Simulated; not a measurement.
# MnHg, BLYP: a self-consistent calculation at fixed positions

Program: an electronic-structure code (development build), plane waves with its own PAW datasets. The cell matches entry 1522376 of the Crystallography Open Database, at 1.007 times its volume per atom.

## Input

Lengths are in Å, energies in eV and positions fractional. Keys for the starting density, mixing and convergence are left out.

```yaml
crystal:
  lattice:
    - [3.322359, 0.0, 0.0]
    - [0.0, 3.322359, 0.0]
    - [0.0, 0.0, 3.322359]
  atoms:
    - { symbol: Mn, position: [0.5, 0.5, 0.5] }
    - { symbol: Hg, position: [0.0, 0.0, 0.0] }
kpoints:
  mp_grid: { grid: [5, 5, 5], shift: [0.0, 0.0, 0.0] }
magnetization:
  spin_polarized: false
scf:
  occupations: { method: fermi_dirac }
  lower_state_search: "off"
hamiltonian:
  pseudopotentials: { kind: paw }
  xc: blyp
basis:
  ecutwfc: 420
```

## Result

- Free energy: -17744.8617 eV per cell, -8872.4309 eV per atom (its zero depends on the PAW datasets)
- Energy extrapolated to zero smearing: -17744.7729 eV per cell
- Valence electrons: 35
- k-points at the start of the run: 10
- Spin: not polarised

Electrons near each atom are the smooth valence density's integral over a sphere (radii in Å: Mn 1.40, Hg 1.40). The spheres may overlap, only waves up to 11 Å⁻¹ are summed, and the values aren't ionic charges.

| Atom | Electrons |
|---|---|
| Mn 1 | 14.12 |
| Hg 2 | 18.67 |

Long-wave Fourier components of the smooth valence density, as its integral over the cell times exp(-iG·r), in electrons:

| h k l | d, Å | Re | Im |
|---|---|---|---|
| 0 0 1 | 3.322 | 2.49 | 0.00 |
| 0 1 0 | 3.322 | 2.49 | 0.00 |
| 1 0 0 | 3.322 | 2.49 | 0.00 |
| 0 1 1 | 2.349 | 18.4 | 0.00 |
| 0 1 -1 | 2.349 | 18.4 | 0.00 |
| 1 0 1 | 2.349 | 18.4 | 0.00 |
| 1 0 -1 | 2.349 | 18.4 | 0.00 |
| 1 1 0 | 2.349 | 18.4 | 0.00 |
| 1 -1 0 | 2.349 | 18.4 | 0.00 |
| 0 0 2 | 1.661 | 11.6 | 0.00 |
| 0 2 0 | 1.661 | 11.6 | 0.00 |
| 2 0 0 | 1.661 | 11.6 | 0.00 |
| 0 1 2 | 1.486 | -1.01 | 0.00 |
| 0 1 -2 | 1.486 | -1.01 | 0.00 |

This state isn't known to be the ground state.
